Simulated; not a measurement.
# LuGa2S4, a composed functional: a self-consistent calculation at fixed positions

Program: an electronic-structure code (development build), plane waves with its own PAW datasets. The cell is a known structure type with other elements put in, at an estimated volume. It was generated, and needn't be a real material.

## Input

Lengths are in Å, energies in eV and positions fractional. Keys for the starting density, mixing and convergence are left out.

```yaml
crystal:
  lattice:
    - [0.0, 5.437887, 0.0]
    - [5.437887, 0.0, 0.0]
    - [2.718943, 2.718943, -5.052046]
  atoms:
    - { symbol: Lu, position: [0.0, 0.0, 0.0] }
    - { symbol: Ga, position: [0.5, 0.5, 0.0] }
    - { symbol: Ga, position: [0.75, 0.25, 0.5] }
    - { symbol: S, position: [0.4049, 0.4092, 0.7252] }
    - { symbol: S, position: [0.5908, 0.1301, 0.2748] }
    - { symbol: S, position: [0.8699, 0.8656, 0.7252] }
    - { symbol: S, position: [0.1344, 0.5951, 0.2748] }
kpoints:
  mp_grid: { grid: [2, 2, 2], shift: [0, 0, 0] }
magnetization:
  spin_polarized: false
scf:
  occupations: { method: fermi_dirac, width: 0.0177 }
hamiltonian:
  pseudopotentials: { kind: paw }
  xc: { exchange: pbe, correlation: pbe, exx: { coeff: 0.102 } }
basis:
  ecutwfc: 420
```

## Result

The hybrid ran on the mesh above. Its free energy and density were then corrected to a 4×4×4 mesh, by adding the change that a PBE run showed between the two meshes.

- Free energy: -25912.7348 eV per cell, -3701.8193 eV per atom (its zero depends on the PAW datasets)
- Valence electrons: 75
- k-points at the start of the run: 4
- Spin: not polarised

Electrons near each atom are the smooth valence density's integral over a sphere (radii in Å: Lu 1.40, Ga 1.40, S 1.32). The spheres may overlap, only waves up to 11 Å⁻¹ are summed, and the values aren't ionic charges.

| Atom | Electrons |
|---|---|
| Lu 1 | 23.10 |
| Ga 2 | 12.49 |
| Ga 3 | 12.50 |
| S 4 | 5.52 |
| S 5 | 5.52 |
| S 6 | 5.52 |
| S 7 | 5.52 |

Long-wave Fourier components of the smooth valence density, as its integral over the cell times exp(-iG·r), in electrons:

| h k l | d, Å | Re | Im |
|---|---|---|---|
| 0 0 1 | 5.052 | 18.5 | 0.00 |
| 0 1 0 | 4.788 | 8.67 | -10.7 |
| 0 1 1 | 4.788 | 8.67 | 10.7 |
| 1 0 0 | 4.788 | 8.67 | 10.7 |
| 1 0 1 | 4.788 | 8.67 | -10.7 |
| 1 1 1 | 3.845 | 19.6 | 0.00 |
| 1 -1 0 | 3.845 | 19.6 | 0.00 |
| 1 1 0 | 3.060 | 35.6 | 10.9 |
| 1 -1 1 | 3.060 | 35.6 | 10.9 |
| 1 -1 -1 | 3.060 | 35.6 | -10.9 |
| 1 1 2 | 3.060 | 35.6 | -10.9 |
| 0 1 -1 | 2.863 | 8.97 | 8.76 |
| 1 0 -1 | 2.863 | 8.97 | -8.76 |
| 0 1 2 | 2.863 | 8.97 | -8.76 |

This state isn't known to be the ground state.
